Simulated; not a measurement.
# CCd2O11Mg2, a composed functional: a self-consistent calculation at fixed positions

Program: an electronic-structure code (development build), plane waves with its own PAW datasets. The system is an isolated atom, molecule or cluster in a periodic box.

## Input

Lengths are in Å, energies in eV and positions fractional. Keys for the starting density, mixing and convergence are left out.

```yaml
crystal:
  lattice:
    - [17.915997, 0.0, 0.0]
    - [0.0, 17.540184, 0.0]
    - [0.0, 0.0, 19.114193]
  atoms:
    - { symbol: C, position: [0.521841754, 0.544036521, 0.52282352] }
    - { symbol: Cd, position: [0.478179936, 0.435628728, 0.400899023] }
    - { symbol: O, position: [0.45404568, 0.412571666, 0.489843826] }
    - { symbol: O, position: [0.565712591, 0.448385392, 0.434634909] }
    - { symbol: O, position: [0.435969659, 0.521565815, 0.422134684] }
    - { symbol: O, position: [0.512727298, 0.341476018, 0.383073735] }
    - { symbol: O, position: [0.494418584, 0.450443289, 0.313356271] }
    - { symbol: O, position: [0.386792952, 0.417326128, 0.367916456] }
    - { symbol: Mg, position: [0.441623736, 0.646807032, 0.424638895] }
    - { symbol: Mg, position: [0.665686912, 0.512158762, 0.447681995] }
    - { symbol: O, position: [0.3923281, 0.58031317, 0.511661435] }
    - { symbol: Cd, position: [0.368850214, 0.570972407, 0.593717233] }
    - { symbol: O, position: [0.404152474, 0.479041618, 0.578586764] }
    - { symbol: O, position: [0.46029425, 0.583072055, 0.629816067] }
    - { symbol: O, position: [0.334313088, 0.658523982, 0.616409565] }
    - { symbol: O, position: [0.347186531, 0.554854683, 0.686643729] }
kpoints:
  mp_grid: { grid: [1, 1, 1], shift: [0.0, 0.0, 0.0] }
magnetization:
  spin_polarized: false
scf:
  occupations: { method: fermi_dirac, width: 0.0896 }
  lower_state_search: "off"
hamiltonian:
  pseudopotentials: { kind: paw }
  xc: { exchange: { b88: 0.1, rpbe: 0.9 }, correlation: lyp }
basis:
  ecutwfc: 420
```

## Result

- Free energy: -26836.9977 eV per cell, -1677.3124 eV per atom (its zero depends on the PAW datasets)
- Energy extrapolated to zero smearing: -26836.6595 eV per cell
- Valence electrons: 130
- k-points at the start of the run: 1
- Spin: not polarised

Electrons near each atom are the smooth valence density's integral over a sphere (radii in Å: C 1.06, Cd 1.40, O 0.95, Mg 1.40). The spheres may overlap, only waves up to 11 Å⁻¹ are summed, and the values aren't ionic charges.

| Atom | Electrons |
|---|---|
| C 1 | 2.83 |
| Cd 2 | 22.22 |
| O 3 | 5.42 |
| O 4 | 5.70 |
| O 5 | 5.64 |
| O 6 | 5.43 |
| O 7 | 5.53 |
| O 8 | 5.43 |
| Mg 9 | 8.64 |
| Mg 10 | 8.65 |
| O 11 | 5.81 |
| Cd 12 | 21.80 |
| O 13 | 5.48 |
| O 14 | 5.44 |
| O 15 | 5.55 |
| O 16 | 5.39 |

Long-wave Fourier components of the smooth valence density, as its integral over the cell times exp(-iG·r), in electrons:

| h k l | d, Å | Re | Im |
|---|---|---|---|
| 0 0 1 | 19.114 | -104 | -9.65 |
| 1 0 0 | 17.916 | -106 | -36.0 |
| 0 1 0 | 17.540 | -111 | 7.90 |
| 1 0 1 | 13.072 | 99.8 | 40.9 |
| 1 0 -1 | 13.072 | 69.1 | 11.5 |
| 0 1 1 | 12.924 | 67.6 | 0.95 |
| 0 1 -1 | 12.924 | 109 | -15.1 |
| 1 1 0 | 12.534 | 104 | 27.6 |
| 1 -1 0 | 12.534 | 76.7 | 30.3 |
| 1 1 1 | 10.481 | -79.5 | -21.8 |
| 1 1 -1 | 10.481 | -85.8 | -15.4 |
| 1 -1 1 | 10.481 | -91.1 | -43.3 |
| 1 -1 -1 | 10.481 | -31.9 | -2.15 |
| 0 0 2 | 9.557 | 43.5 | 16.4 |

This state isn't known to be the ground state.
